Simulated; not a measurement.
# Sc3IrC3, a composed functional +U: a self-consistent calculation at fixed positions

Program: an electronic-structure code (development build), plane waves with its own PAW datasets. The cell is a crystal's, with a point defect. It was generated, and needn't be a real material.

## Input

Lengths are in Å, energies in eV and positions fractional. Keys for the starting density, mixing and convergence are left out.

```yaml
crystal:
  lattice:
    - [0.041903, 4.543112, 0.012348]
    - [3.345757, 0.031124, -0.073195]
    - [1.829754, 2.270086, -6.306662]
  atoms:
    - { symbol: Sc, position: [0.490828, 0.003965, 0.003001] }
    - { symbol: Sc, position: [0.198689, 0.198895, 0.613081] }
    - { symbol: Sc, position: [0.805139, 0.813957, 0.384297] }
    - { symbol: Ir, position: [0.002021, 0.492523, 0.005451] }
    - { symbol: C, position: [0.221584, 0.372254, 0.254942] }
    - { symbol: C, position: [0.483104, 0.634137, 0.735522] }
    - { symbol: C, position: [0.789789, 0.608977, 0.74434] }
kpoints:
  mp_grid: { grid: [4, 6, 3], shift: [0.0, 0.5, 0.5] }
magnetization:
  spin_polarized: false
scf:
  occupations: { method: fermi_dirac }
  lower_state_search: "off"
hamiltonian:
  pseudopotentials: { kind: paw }
  xc:
    exchange: { pbe: { weight: 1.0, kappa: 1.213, mu: 0.1899 } }
    correlation: pbe
  hubbard: { projectors: atomic, sites: [{ species: Ir, l: d, u_eff: 1.84 }] }
basis:
  ecutwfc: 420
```

## Result

- Free energy: -19037.5861 eV per cell, -2719.6552 eV per atom (its zero depends on the PAW datasets)
- Energy extrapolated to zero smearing: -19037.5308 eV per cell
- Valence electrons: 62
- k-points at the start of the run: 36
- Spin: not polarised

Electrons near each atom are the smooth valence density's integral over a sphere (radii in Å: Sc 1.40, Ir 1.40, C 1.06). The spheres may overlap, only waves up to 11 Å⁻¹ are summed, and the values aren't ionic charges.

| Atom | Electrons |
|---|---|
| Sc 1 | 9.82 |
| Sc 2 | 9.71 |
| Sc 3 | 9.70 |
| Ir 4 | 16.11 |
| C 5 | 3.60 |
| C 6 | 4.11 |
| C 7 | 4.11 |

Eigenvalues of the Hubbard occupation matrices (for one spin):

- Ir 4 5d: 0.77 0.85 0.90 0.91 0.92

Long-wave Fourier components of the smooth valence density, as its integral over the cell times exp(-iG·r), in electrons:

| h k l | d, Å | Re | Im |
|---|---|---|---|
| 0 0 1 | 6.272 | 9.63 | 2.65 |
| 1 0 0 | 4.279 | 8.56 | -1.19 |
| 1 0 1 | 4.263 | 5.33 | -3.72 |
| 0 1 1 | 3.266 | -4.29 | -2.69 |
| 0 1 0 | 3.196 | -4.48 | 0.80 |
| 0 0 2 | 3.136 | 11.3 | -1.48 |
| 1 0 -1 | 3.086 | -2.88 | 2.30 |
| 1 0 2 | 3.067 | -6.03 | -0.13 |
| 1 1 1 | 2.717 | 0.71 | 1.10 |
| 1 -1 0 | 2.669 | 0.25 | 1.81 |
| 0 1 2 | 2.668 | -8.16 | -0.85 |
| 0 1 -1 | 2.557 | -8.10 | 0.93 |
| 1 1 2 | 2.522 | -20.3 | 1.60 |
| 1 -1 -1 | 2.490 | -23.3 | -1.44 |

This state isn't known to be the ground state.
